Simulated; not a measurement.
# Pd2Rb4Br12, r2SCAN: a self-consistent calculation at fixed positions

Program: an electronic-structure code (development build), plane waves with its own PAW datasets. The cell is a slab in vacuum. It was generated, and needn't be a real material.

## Input

Lengths are in Å, energies in eV and positions fractional. Keys for the starting density, mixing and convergence are left out.

```yaml
crystal:
  lattice:
    - [10.352538, 0.0, 0.0]
    - [-0.10611, 7.393442, 0.0]
    - [0.0, 0.0, 18.762107]
  atoms:
    - { symbol: Pd, position: [0.124101, 0.119969, 0.04912] }
    - { symbol: Pd, position: [0.580754, 0.616306, 0.250406] }
    - { symbol: Rb, position: [0.368568, 0.634356, 0.04283] }
    - { symbol: Rb, position: [0.850528, 0.094604, 0.243394] }
    - { symbol: Rb, position: [0.83074, 0.635943, 0.050449] }
    - { symbol: Rb, position: [0.378247, 0.119876, 0.246696] }
    - { symbol: Br, position: [0.593639, 0.871772, 0.165713] }
    - { symbol: Br, position: [0.081288, 0.354913, 0.357878] }
    - { symbol: Br, position: [0.140286, 0.339617, 0.143406] }
    - { symbol: Br, position: [0.575728, 0.902044, 0.339309] }
    - { symbol: Br, position: [0.156087, 0.882599, 0.148067] }
    - { symbol: Br, position: [0.604516, 0.423156, 0.351838] }
    - { symbol: Br, position: [0.623772, 0.415648, 0.146202] }
    - { symbol: Br, position: [0.110824, 0.864071, 0.358311] }
    - { symbol: Br, position: [0.353964, 0.105688, 0.050679] }
    - { symbol: Br, position: [0.842775, 0.636429, 0.24185] }
    - { symbol: Br, position: [0.877137, 0.134136, 0.052991] }
    - { symbol: Br, position: [0.369731, 0.611554, 0.240021] }
kpoints:
  mp_grid: { grid: [2, 3, 1], shift: [0.0, 0.5, 0.0] }
magnetization:
  spin_polarized: false
scf:
  occupations: { method: fermi_dirac, width: 0.038 }
  lower_state_search: "off"
hamiltonian:
  pseudopotentials: { kind: paw }
  xc: r2scan
basis:
  ecutwfc: 500
```

## Result

- Free energy: -60611.5412 eV per cell, -3367.3078 eV per atom (its zero depends on the PAW datasets)
- Energy extrapolated to zero smearing: -60611.5148 eV per cell
- Valence electrons: 156
- k-points at the start of the run: 4
- Spin: not polarised

Electrons near each atom are the smooth valence density's integral over a sphere (radii in Å: Pd 1.40, Rb 1.40, Br 1.40). The spheres may overlap, only waves up to 11 Å⁻¹ are summed, and the values aren't ionic charges.

| Atom | Electrons |
|---|---|
| Pd 1 | 17.22 |
| Pd 2 | 17.46 |
| Rb 3 | 7.44 |
| Rb 4 | 7.44 |
| Rb 5 | 7.44 |
| Rb 6 | 7.46 |
| Br 7 | 6.13 |
| Br 8 | 5.82 |
| Br 9 | 6.07 |
| Br 10 | 5.99 |
| Br 11 | 6.03 |
| Br 12 | 6.07 |
| Br 13 | 6.10 |
| Br 14 | 5.82 |
| Br 15 | 6.13 |
| Br 16 | 6.02 |
| Br 17 | 6.06 |
| Br 18 | 6.28 |

Long-wave Fourier components of the smooth valence density, as its integral over the cell times exp(-iG·r), in electrons:

| h k l | d, Å | Re | Im |
|---|---|---|---|
| 0 0 1 | 18.762 | 47.1 | -108 |
| 1 0 0 | 10.351 | -8.02 | -4.30 |
| 0 0 2 | 9.381 | -23.9 | -28.9 |
| 1 0 1 | 9.063 | 14.4 | 3.91 |
| 1 0 -1 | 9.063 | 4.08 | -27.7 |
| 0 1 0 | 7.393 | 2.08 | 2.42 |
| 1 0 2 | 6.951 | 20.6 | -24.9 |
| 1 0 -2 | 6.951 | 35.1 | -15.0 |
| 0 1 1 | 6.879 | 18.8 | -3.38 |
| 0 1 -1 | 6.879 | 1.96 | -13.2 |
| 0 0 3 | 6.254 | 21.4 | -6.68 |
| 1 -1 0 | 6.058 | 35.0 | 3.37 |
| 1 1 0 | 5.976 | 5.75 | -39.7 |
| 0 1 2 | 5.807 | 10.2 | -24.1 |

This state isn't known to be the ground state.
